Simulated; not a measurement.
# NaBiCs2Cl6, revPBE: a self-consistent calculation at fixed positions

Program: an electronic-structure code (development build), plane waves with its own PAW datasets. The cell matches entry 4002957 of the Crystallography Open Database, at 1.034 times its volume per atom.

## Input

Lengths are in Å, energies in eV and positions fractional. Keys for the starting density, mixing and convergence are left out.

```yaml
crystal:
  lattice:
    - [0.0, 5.48265001, 5.48265001]
    - [5.48265001, 0.0, 5.48265001]
    - [5.48265001, 5.48265001, 0.0]
  atoms:
    - { symbol: Na, position: [0.0, 0.0, 0.0] }
    - { symbol: Bi, position: [0.5, 0.5, 0.5] }
    - { symbol: Cs, position: [0.25, 0.25, 0.25] }
    - { symbol: Cs, position: [0.75, 0.75, 0.75] }
    - { symbol: Cl, position: [0.7477, 0.2523, 0.2523] }
    - { symbol: Cl, position: [0.2523, 0.7477, 0.2523] }
    - { symbol: Cl, position: [0.2523, 0.7477, 0.7477] }
    - { symbol: Cl, position: [0.7477, 0.2523, 0.7477] }
    - { symbol: Cl, position: [0.2523, 0.2523, 0.7477] }
    - { symbol: Cl, position: [0.7477, 0.7477, 0.2523] }
kpoints:
  mp_grid: { grid: [3, 3, 3], shift: [0.0, 0.0, 0.0] }
magnetization:
  spin_polarized: false
scf:
  occupations: { method: fermi_dirac }
  lower_state_search: "off"
hamiltonian:
  pseudopotentials: { kind: paw }
  xc: revpbe
basis:
  ecutwfc: 420
```

## Result

- Free energy: -31760.7267 eV per cell, -3176.0727 eV per atom (its zero depends on the PAW datasets)
- Energy extrapolated to zero smearing: -31760.7267 eV per cell
- Valence electrons: 84
- k-points at the start of the run: 4
- Spin: not polarised

Electrons near each atom are the smooth valence density's integral over a sphere (radii in Å: Na 1.40, Bi 1.40, Cs 1.40, Cl 1.28). The spheres may overlap, only waves up to 11 Å⁻¹ are summed, and the values aren't ionic charges.

| Atom | Electrons |
|---|---|
| Na 1 | 8.26 |
| Bi 2 | 12.55 |
| Cs 3 | 6.69 |
| Cs 4 | 6.69 |
| Cl 5 | 6.23 |
| Cl 6 | 6.23 |
| Cl 7 | 6.23 |
| Cl 8 | 6.23 |
| Cl 9 | 6.23 |
| Cl 10 | 6.23 |

Long-wave Fourier components of the smooth valence density, as its integral over the cell times exp(-iG·r), in electrons:

| h k l | d, Å | Re | Im |
|---|---|---|---|
| 0 0 1 | 6.331 | -4.85 | 0.00 |
| 0 1 0 | 6.331 | -4.85 | 0.00 |
| 1 0 0 | 6.331 | -4.85 | 0.00 |
| 1 1 1 | 6.331 | -4.85 | 0.00 |
| 0 1 1 | 5.483 | 18.9 | 0.00 |
| 1 0 1 | 5.483 | 18.9 | 0.00 |
| 1 1 0 | 5.483 | 18.9 | 0.00 |
| 0 1 -1 | 3.877 | 16.4 | 0.00 |
| 1 0 -1 | 3.877 | 16.4 | 0.00 |
| 1 1 2 | 3.877 | 16.4 | 0.00 |
| 1 2 1 | 3.877 | 16.4 | 0.00 |
| 1 -1 0 | 3.877 | 16.4 | 0.00 |
| 2 1 1 | 3.877 | 16.4 | 0.00 |
| 0 1 2 | 3.306 | -1.57 | 0.00 |

This state isn't known to be the ground state.
